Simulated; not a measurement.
# IrMn3N, RPBE: a self-consistent calculation at fixed positions

Program: an electronic-structure code (development build), plane waves with its own PAW datasets. The cell is disordered. It was generated, and needn't be a real material.

## Input

Lengths are in Å, energies in eV and positions fractional. Keys for the starting density, mixing and convergence are left out.

```yaml
crystal:
  lattice:
    - [3.749227, -0.602836, 0.612205]
    - [0.331688, 4.033983, -0.342062]
    - [-0.5723, -0.138622, 4.313717]
  atoms:
    - { symbol: Ir, position: [0.1253, 0.855705, 0.272108] }
    - { symbol: Mn, position: [0.594973, 0.486451, 0.394628] }
    - { symbol: Mn, position: [0.096232, 0.449303, 0.772234] }
    - { symbol: Mn, position: [0.568949, 0.087007, 0.903765] }
    - { symbol: "N", position: [0.060355, 0.942369, 0.762284] }
kpoints:
  mp_grid: { grid: [5, 5, 4], shift: [0.0, 0.5, 0.5] }
magnetization:
  spin_polarized: false
scf:
  occupations: { method: gaussian, width: 0.0329 }
  lower_state_search: "off"
hamiltonian:
  pseudopotentials: { kind: paw }
  xc: rpbe
basis:
  ecutwfc: 420
```

## Result

- Free energy: -24041.3414 eV per cell, -4808.2683 eV per atom (its zero depends on the PAW datasets)
- Energy extrapolated to zero smearing: -24041.3390 eV per cell
- Valence electrons: 67
- k-points at the start of the run: 50
- Spin: not polarised

Electrons near each atom are the smooth valence density's integral over a sphere (radii in Å: Ir 1.40, Mn 1.40, N 1.02). The spheres may overlap, only waves up to 11 Å⁻¹ are summed, and the values aren't ionic charges.

| Atom | Electrons |
|---|---|
| Ir 1 | 15.97 |
| Mn 2 | 14.46 |
| Mn 3 | 14.85 |
| Mn 4 | 14.71 |
| N 5 | 4.88 |

Long-wave Fourier components of the smooth valence density, as its integral over the cell times exp(-iG·r), in electrons:

| h k l | d, Å | Re | Im |
|---|---|---|---|
| 0 0 1 | 4.318 | 0.69 | 2.85 |
| 0 1 0 | 4.015 | -1.90 | 0.08 |
| 1 0 0 | 3.830 | 1.27 | -5.09 |
| 0 1 -1 | 3.140 | 0.99 | -3.87 |
| 1 0 1 | 2.899 | 0.69 | 3.55 |
| 1 -1 0 | 2.898 | -7.20 | -11.1 |
| 1 0 -1 | 2.832 | -1.80 | -5.37 |
| 0 1 1 | 2.775 | 24.3 | -6.06 |
| 1 1 0 | 2.660 | 5.39 | 7.00 |
| 1 -1 1 | 2.535 | -30.0 | -6.32 |
| 1 1 -1 | 2.333 | -3.67 | 29.5 |
| 1 -1 -1 | 2.296 | 2.13 | 16.3 |
| 1 1 1 | 2.201 | -19.0 | -9.94 |
| 0 0 2 | 2.159 | -11.5 | 19.7 |

This state isn't known to be the ground state.
